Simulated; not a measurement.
# Ba3P3Na3, r2SCAN with spin-orbit coupling: a self-consistent calculation at fixed positions

Program: an electronic-structure code (development build), plane waves with its own PAW datasets. The cell is strained, with displaced atoms. It was generated, and needn't be a real material.

## Input

Lengths are in Å, energies in eV and positions fractional. Keys for the starting density, mixing and convergence are left out.

```yaml
crystal:
  lattice:
    - [3.962579, 6.985988, -0.034915]
    - [-3.99471, 7.004539, -0.012901]
    - [-0.012964, -0.016258, 4.693532]
  atoms:
    - { symbol: Ba, position: [0.617091, 0.42188, 0.503746] }
    - { symbol: Ba, position: [0.433876, 0.976336, 0.484179] }
    - { symbol: Ba, position: [0.980293, 0.607076, 0.526542] }
    - { symbol: P, position: [0.319566, 0.334834, 0.984065] }
    - { symbol: P, position: [0.670238, 0.64943, 0.01291] }
    - { symbol: Na, position: [0.244636, 0.740762, 0.98019] }
    - { symbol: Na, position: [0.776692, 0.980793, 0.027106] }
    - { symbol: Na, position: [0.045699, 0.244331, 0.006063] }
    - { symbol: P, position: [0.006009, 0.998229, 0.533571] }
kpoints:
  mp_grid: { grid: [3, 3, 4], shift: [0.5, 0.0, 0.5] }
magnetization:
  noncollinear: true
  spin_orbit: true
scf:
  occupations: { method: methfessel_paxton, width: 0.1144 }
hamiltonian:
  pseudopotentials: { kind: paw_fr }
  xc: r2scan
basis:
  ecutwfc: 500
```

## Result

- Free energy: -24603.7082 eV per cell, -2733.7454 eV per atom (its zero depends on the PAW datasets)
- Energy extrapolated to zero smearing: -24603.7082 eV per cell
- Valence electrons: 72
- k-points at the start of the run: 18
- Spin: spinor wavefunctions, with every site's spin moment under 0.01 μB

Electrons near each atom are the smooth valence density's integral over a sphere (radii in Å: Ba 1.40, P 1.39, Na 1.40). The spheres may overlap, only waves up to 11 Å⁻¹ are summed, and the values aren't ionic charges.

| Atom | Electrons |
|---|---|
| Ba 1 | 7.37 |
| Ba 2 | 7.36 |
| Ba 3 | 7.38 |
| P 4 | 4.34 |
| P 5 | 4.46 |
| Na 6 | 8.31 |
| Na 7 | 8.28 |
| Na 8 | 8.35 |
| P 9 | 4.34 |

Long-wave Fourier components of the smooth valence density, as the integral over the cell of the density times exp(-iG·r), in electrons:

| h k l | d, Å | Re | Im |
|---|---|---|---|
| 1 1 0 | 6.995 | 0.89 | -1.43 |
| 0 1 0 | 6.931 | 2.26 | 3.09 |
| 1 0 0 | 6.903 | 4.81 | 0.24 |
| 0 0 1 | 4.693 | 8.49 | 0.75 |
| 1 2 0 | 4.032 | -6.73 | 7.35 |
| 2 1 0 | 4.015 | -5.47 | -0.72 |
| 1 -1 0 | 3.979 | -0.56 | 4.01 |
| 1 1 -1 | 3.910 | 3.71 | 0.58 |
| 1 0 -1 | 3.896 | 4.07 | -5.50 |
| 0 1 1 | 3.889 | 3.24 | -2.75 |
| 1 1 1 | 3.885 | 3.26 | 3.16 |
| 0 1 -1 | 3.884 | 5.17 | 1.08 |
| 1 0 1 | 3.866 | 8.42 | -2.76 |
| 2 2 0 | 3.498 | 1.53 | 2.85 |

This state isn't known to be the ground state.
